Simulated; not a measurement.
# Rh4Lu2, PBE: a self-consistent calculation at fixed positions

Program: an electronic-structure code (development build), plane waves with its own PAW datasets. The cell is a known structure type with other elements put in, then strained and with its atoms displaced. It was generated, and needn't be a real material.

## Input

Lengths are in Å, energies in eV and positions fractional. Keys for the starting density, mixing and convergence are left out.

```yaml
crystal:
  lattice:
    - [0.002975, 3.667328, 3.614499]
    - [3.606835, 0.003214, 3.61426]
    - [3.568404, 3.628658, 0.041645]
  atoms:
    - { symbol: Rh, position: [0.660948, 0.605973, 0.634147] }
    - { symbol: Rh, position: [0.14657, 0.595125, 0.609592] }
    - { symbol: Rh, position: [0.60836, 0.650443, 0.125164] }
    - { symbol: Rh, position: [0.630119, 0.141799, 0.616168] }
    - { symbol: Lu, position: [0.995286, 0.008206, 0.962796] }
    - { symbol: Lu, position: [0.222001, 0.295846, 0.245977] }
kpoints:
  mp_grid: { grid: [4, 4, 5], shift: [0.5, 0.5, 0.5] }
magnetization:
  spin_polarized: false
scf:
  occupations: { method: fermi_dirac, width: 0.0622 }
  lower_state_search: "off"
hamiltonian:
  pseudopotentials: { kind: paw }
  xc: pbe
basis:
  ecutwfc: 420
```

## Result

- Free energy: -55079.2281 eV per cell, -9179.8713 eV per atom (its zero depends on the PAW datasets)
- Energy extrapolated to zero smearing: -55079.2063 eV per cell
- Valence electrons: 118
- k-points at the start of the run: 40
- Spin: not polarised

Electrons near each atom are the smooth valence density's integral over a sphere (radii in Å: Rh 1.40, Lu 1.40). The spheres may overlap, only waves up to 11 Å⁻¹ are summed, and the values aren't ionic charges.

| Atom | Electrons |
|---|---|
| Rh 1 | 16.75 |
| Rh 2 | 16.78 |
| Rh 3 | 16.71 |
| Rh 4 | 16.70 |
| Lu 5 | 23.13 |
| Lu 6 | 23.17 |

Long-wave Fourier components of the smooth valence density, as the integral over the cell of the density times exp(-iG·r), in electrons:

| h k l | d, Å | Re | Im |
|---|---|---|---|
| 1 1 1 | 4.185 | 4.31 | 3.96 |
| 0 1 0 | 4.180 | -6.45 | -4.29 |
| 1 0 0 | 4.180 | 5.29 | -0.49 |
| 0 0 1 | 4.121 | 0.56 | 2.28 |
| 1 0 1 | 3.646 | -4.25 | 1.57 |
| 1 1 0 | 3.593 | -0.83 | 1.65 |
| 0 1 1 | 3.586 | 7.11 | 8.69 |
| 2 1 1 | 2.574 | 31.1 | 7.90 |
| 1 -1 0 | 2.569 | 28.9 | 9.79 |
| 1 2 1 | 2.553 | 29.0 | -0.02 |
| 0 1 -1 | 2.545 | 29.4 | -3.74 |
| 1 1 2 | 2.544 | 29.2 | 10.2 |
| 1 0 -1 | 2.523 | 30.2 | -1.99 |
| 2 0 1 | 2.203 | 23.1 | 22.2 |

This state isn't known to be the ground state.
